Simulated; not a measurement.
# Ni4Sb2Te4, r2SCAN with spin-orbit coupling: a self-consistent calculation at fixed positions

Program: an electronic-structure code (development build), plane waves with its own PAW datasets. The cell is strained, with displaced atoms. It was generated, and needn't be a real material.

## Input

Lengths are in Å, energies in eV and positions fractional. Keys for the starting density, mixing and convergence are left out.

```yaml
crystal:
  lattice:
    - [1.976094, 3.420558, 0.018331]
    - [-1.995569, 3.431802, 0.033301]
    - [-0.060054, 0.119591, 15.464282]
  atoms:
    - { symbol: Ni, position: [0.017796, 0.009935, 0.167257] }
    - { symbol: Ni, position: [0.012845, 0.988167, 0.667963] }
    - { symbol: Ni, position: [0.998891, 0.995357, 0.333206] }
    - { symbol: Ni, position: [0.999411, 0.99146, 0.83164] }
    - { symbol: Sb, position: [0.336042, 0.335434, 0.246176] }
    - { symbol: Sb, position: [0.667204, 0.672486, 0.752226] }
    - { symbol: Te, position: [0.326594, 0.332205, 0.588676] }
    - { symbol: Te, position: [0.659647, 0.677796, 0.085209] }
    - { symbol: Te, position: [0.342919, 0.333493, 0.913405] }
    - { symbol: Te, position: [0.664386, 0.67873, 0.412306] }
kpoints:
  mp_grid: { grid: [5, 5, 2], shift: [0.0, 0.5, 0.5] }
magnetization:
  noncollinear: true
  spin_orbit: true
scf:
  occupations: { method: fermi_dirac }
hamiltonian:
  pseudopotentials: { kind: paw_fr }
  xc: r2scan
basis:
  ecutwfc: 500
```

## Result

- Free energy: -64287.9878 eV per cell, -6428.7988 eV per atom (its zero depends on the PAW datasets)
- Energy extrapolated to zero smearing: -64287.9161 eV per cell
- Valence electrons: 166
- k-points at the start of the run: 25
- Spin: spinor wavefunctions, with every site's spin moment under 0.01 μB

Electrons near each atom are the smooth valence density's integral over a sphere (radii in Å: Ni 1.38, Sb 1.40, Te 1.40). The spheres may overlap, only waves up to 11 Å⁻¹ are summed, and the values aren't ionic charges.

| Atom | Electrons |
|---|---|
| Ni 1 | 17.86 |
| Ni 2 | 17.84 |
| Ni 3 | 17.81 |
| Ni 4 | 17.86 |
| Sb 5 | 13.20 |
| Sb 6 | 13.22 |
| Te 7 | 14.13 |
| Te 8 | 14.12 |
| Te 9 | 14.12 |
| Te 10 | 14.12 |

Long-wave Fourier components of the smooth valence density, as its integral over the cell times exp(-iG·r), in electrons:

| h k l | d, Å | Re | Im |
|---|---|---|---|
| 0 0 1 | 15.463 | 0.70 | 0.33 |
| 0 0 2 | 7.731 | -35.4 | -0.23 |
| 0 0 3 | 5.154 | -0.26 | -0.76 |
| 0 0 4 | 3.866 | -33.9 | 0.39 |
| 0 1 0 | 3.444 | 28.8 | 2.30 |
| 1 0 0 | 3.428 | 26.4 | -2.73 |
| 1 1 0 | 3.426 | 26.3 | -0.39 |
| 0 1 1 | 3.372 | -0.37 | -1.08 |
| 1 1 1 | 3.356 | -3.32 | -0.57 |
| 0 1 -1 | 3.352 | -0.46 | -0.64 |
| 1 0 1 | 3.347 | -0.04 | 0.43 |
| 1 0 -1 | 3.346 | -2.63 | -0.44 |
| 1 1 -1 | 3.334 | 4.61 | -0.74 |
| 0 1 2 | 3.163 | -29.6 | -0.29 |

This state isn't known to be the ground state.
